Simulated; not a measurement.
# EuRuAl4Si2, a composed functional +U: a self-consistent calculation at fixed positions

Program: an electronic-structure code (development build), plane waves with its own PAW datasets. The cell is a slab in vacuum. It was generated, and needn't be a real material.

## Input

Lengths are in Å, energies in eV and positions fractional. Keys for the starting density, mixing and convergence are left out.

```yaml
crystal:
  lattice:
    - [8.272333, 0.0, 0.0]
    - [-0.066607, -4.276717, 0.0]
    - [0.0, 0.0, 19.39448381]
  atoms:
    - { symbol: Eu, position: [0.508228, 0.982955, 0.56170556], spin: 7.0 }
    - { symbol: Ru, position: [0.002009, 0.99195, 0.56173105], spin: 2.0 }
    - { symbol: Al, position: [0.176692, 0.509465, 0.54690316] }
    - { symbol: Al, position: [0.160963, 0.0231, 0.44014622] }
    - { symbol: Al, position: [0.841847, 0.510663, 0.55527284] }
    - { symbol: Al, position: [0.83566, 0.988708, 0.43999014] }
    - { symbol: Si, position: [0.359568, 0.545365, 0.43826895] }
    - { symbol: Si, position: [0.647364, 0.484922, 0.44332247] }
kpoints:
  mp_grid: { grid: [2, 4, 1], shift: [0.0, 0.0, 0.0] }
magnetization:
  spin_polarized: true
scf:
  occupations: { method: fermi_dirac, width: 0.0162 }
hamiltonian:
  pseudopotentials: { kind: paw }
  xc: { exchange: r2scan, correlation: pbe }
  hubbard:
    projectors: all-electron-ortho-atomic
    sites: [{ species: Eu, l: f, u: 4.25, j: 0.51 }]
efield:
  axis: 3
  dipole_correction: true
basis:
  ecutwfc: 500
```

## Result

- Free energy: -18105.4502 eV per cell, -2263.1813 eV per atom (its zero depends on the PAW datasets)
- Energy extrapolated to zero smearing: -18105.4501 eV per cell
- Valence electrons: 53
- k-points at the start of the run: 6
- Spin: collinear
- Total spin moment of the cell: about 6.0 μB

Electrons near each atom are the smooth valence density's integral over a sphere (radii in Å: Eu 1.40, Ru 1.40, Al 1.40, Si 1.40). The spheres may overlap, only waves up to 11 Å⁻¹ are summed, and the values aren't ionic charges. The spin moments are the program's own, from other spheres that don't overlap.

| Atom | Electrons | Spin moment, μB |
|---|---|---|
| Eu 1 | 14.79 | 6.98 |
| Ru 2 | 15.10 | -0.70 |
| Al 3 | 2.05 | 0.01 |
| Al 4 | 1.88 | -0.04 |
| Al 5 | 2.09 | 0.01 |
| Al 6 | 1.88 | -0.04 |
| Si 7 | 3.21 | -0.01 |
| Si 8 | 3.22 | -0.01 |

Eigenvalues of the Hubbard occupation matrices (spin up; spin down):

- Eu 1 4f: 0.99 0.99 0.99 0.99 1.00 1.00 1.00; 0.00 0.00 0.00 0.00 0.00 0.00 0.00

Long-wave Fourier components of the smooth valence density, as its integral over the cell times exp(-iG·r), in electrons:

| h k l | d, Å | Re | Im |
|---|---|---|---|
| 0 0 1 | 19.395 | -48.2 | 9.10 |
| 0 0 2 | 9.697 | 35.3 | -16.4 |
| 1 0 0 | 8.271 | 0.38 | 0.58 |
| 1 0 1 | 7.608 | -0.63 | 0.86 |
| 1 0 -1 | 7.608 | 0.00 | -1.92 |
| 0 0 3 | 6.465 | -18.5 | 20.8 |
| 1 0 2 | 6.293 | 0.70 | -1.96 |
| 1 0 -2 | 6.293 | -0.33 | 2.73 |
| 1 0 3 | 5.094 | -0.66 | 2.48 |
| 1 0 -3 | 5.094 | 0.42 | -2.85 |
| 0 0 4 | 4.849 | 2.36 | -21.5 |
| 0 1 0 | 4.277 | 20.3 | 2.47 |
| 1 0 4 | 4.183 | 0.62 | -2.41 |
| 1 0 -4 | 4.183 | -0.23 | 2.37 |

This state isn't known to be the ground state.
